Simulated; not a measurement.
# NiPbO3, r2SCAN: a self-consistent calculation at fixed positions

Program: an electronic-structure code (development build), plane waves with its own PAW datasets. The cell is a known structure type with other elements put in, at an estimated volume. It was generated, and needn't be a real material.

## Input

Lengths are in Å, energies in eV and positions fractional. Keys for the starting density, mixing and convergence are left out.

```yaml
crystal:
  lattice:
    - [3.81815662, 0.0, 0.0]
    - [0.0, 3.81815662, 0.0]
    - [0.0, 0.0, 4.06357809]
  atoms:
    - { symbol: Ni, position: [0.0, 0.0, 0.0337] }
    - { symbol: Pb, position: [0.5, 0.5, 0.5] }
    - { symbol: O, position: [0.0, 0.0, 0.6088] }
    - { symbol: O, position: [0.5, 0.0, 0.1123] }
    - { symbol: O, position: [0.0, 0.5, 0.1123] }
kpoints:
  mp_grid: { grid: [5, 5, 5], shift: [0.0, 0.0, 0.0] }
magnetization:
  spin_polarized: false
scf:
  occupations: { method: fermi_dirac }
  lower_state_search: "off"
hamiltonian:
  pseudopotentials: { kind: paw }
  xc: r2scan
basis:
  ecutwfc: 500
```

## Result

- Free energy: -19468.3518 eV per cell, -3893.6704 eV per atom (its zero depends on the PAW datasets)
- Energy extrapolated to zero smearing: -19468.2992 eV per cell
- Valence electrons: 50
- k-points at the start of the run: 18
- Spin: not polarised

Electrons near each atom are the smooth valence density's integral over a sphere (radii in Å: Ni 1.38, Pb 1.40, O 0.95). The spheres may overlap, only waves up to 11 Å⁻¹ are summed, and the values aren't ionic charges.

| Atom | Electrons |
|---|---|
| Ni 1 | 18.57 |
| Pb 2 | 11.76 |
| O 3 | 5.64 |
| O 4 | 5.63 |
| O 5 | 5.63 |

Long-wave Fourier components of the smooth valence density, as the integral over the cell of the density times exp(-iG·r), in electrons:

| h k l | d, Å | Re | Im |
|---|---|---|---|
| 0 0 1 | 4.064 | 9.01 | -6.51 |
| 0 1 0 | 3.818 | 10.6 | 0.00 |
| 1 0 0 | 3.818 | 10.6 | 0.00 |
| 0 1 1 | 2.783 | 16.2 | -0.02 |
| 0 1 -1 | 2.783 | 16.2 | 0.02 |
| 1 0 1 | 2.783 | 16.2 | -0.02 |
| 1 0 -1 | 2.783 | 16.2 | 0.02 |
| 1 1 0 | 2.700 | 15.2 | 0.00 |
| 1 -1 0 | 2.700 | 15.2 | 0.00 |
| 1 1 1 | 2.249 | -2.08 | 4.39 |
| 1 1 -1 | 2.249 | -2.08 | -4.39 |
| 1 -1 1 | 2.249 | -2.08 | 4.39 |
| 1 -1 -1 | 2.249 | -2.08 | -4.39 |
| 0 0 2 | 2.032 | 15.7 | -13.5 |

This state isn't known to be the ground state. Spin polarisation was switched off, and a magnetic state may lie much lower.
